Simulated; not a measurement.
# NaBa2ReO6, PBE: a self-consistent calculation at fixed positions

Program: an electronic-structure code (development build), plane waves with its own PAW datasets. The cell is disordered. It was generated, and needn't be a real material.

## Input

Lengths are in Å, energies in eV and positions fractional. Keys for the starting density, mixing and convergence are left out.

```yaml
crystal:
  lattice:
    - [4.103801, 0.381038, 3.357249]
    - [1.393217, 5.71255, 0.829395]
    - [-5.046214, -0.120401, 2.058556]
  atoms:
    - { symbol: Na, position: [0.315985, 0.48593, 0.107418] }
    - { symbol: Ba, position: [0.598525, 0.213376, 0.660568] }
    - { symbol: Ba, position: [0.278366, 0.816852, 0.698559] }
    - { symbol: Re, position: [0.932665, 0.383731, 0.258582] }
    - { symbol: O, position: [0.142773, 0.166898, 0.00309] }
    - { symbol: O, position: [0.476414, 0.989618, 0.19336] }
    - { symbol: O, position: [0.789396, 0.768387, 0.301103] }
    - { symbol: O, position: [0.706511, 0.050797, 0.110573] }
    - { symbol: O, position: [0.926759, 0.861745, 0.98191] }
    - { symbol: O, position: [0.237274, 0.906515, 0.241504] }
kpoints:
  mp_grid: { grid: [4, 3, 4], shift: [0.5, 0.0, 0.0] }
magnetization:
  spin_polarized: false
scf:
  occupations: { method: fermi_dirac }
  lower_state_search: "off"
hamiltonian:
  pseudopotentials: { kind: paw }
  xc: pbe
basis:
  ecutwfc: 420
```

## Result

- Free energy: -27639.7968 eV per cell, -2763.9797 eV per atom (its zero depends on the PAW datasets)
- Energy extrapolated to zero smearing: -27639.6947 eV per cell
- Valence electrons: 80
- k-points at the start of the run: 24
- Spin: not polarised

Electrons near each atom are the smooth valence density's integral over a sphere (radii in Å: Na 1.40, Ba 1.40, Re 1.40, O 0.95). The spheres may overlap, only waves up to 11 Å⁻¹ are summed, and the values aren't ionic charges.

| Atom | Electrons |
|---|---|
| Na 1 | 8.57 |
| Ba 2 | 7.59 |
| Ba 3 | 7.50 |
| Re 4 | 13.46 |
| O 5 | 5.66 |
| O 6 | 5.65 |
| O 7 | 5.58 |
| O 8 | 5.57 |
| O 9 | 5.54 |
| O 10 | 5.58 |

Long-wave Fourier components of the smooth valence density, as its integral over the cell times exp(-iG·r), in electrons:

| h k l | d, Å | Re | Im |
|---|---|---|---|
| 0 1 0 | 5.586 | 9.27 | -2.94 |
| 0 0 1 | 4.787 | 15.2 | -23.3 |
| 1 0 0 | 4.471 | 4.60 | -2.37 |
| 1 0 -1 | 4.396 | -0.06 | 2.99 |
| 1 1 -1 | 4.136 | 6.48 | -7.68 |
| 1 1 0 | 4.119 | -2.39 | 1.25 |
| 0 1 -1 | 3.688 | 5.35 | -5.19 |
| 0 1 1 | 3.584 | 3.42 | 0.83 |
| 1 -1 0 | 3.083 | -7.13 | 2.90 |
| 1 -1 -1 | 3.027 | 2.23 | 2.95 |
| 0 2 0 | 2.793 | 4.26 | 13.1 |
| 1 2 -1 | 2.781 | -7.88 | -7.64 |
| 1 2 0 | 2.753 | -5.32 | 2.44 |
| 1 0 1 | 2.716 | 4.49 | -8.37 |

This state isn't known to be the ground state.
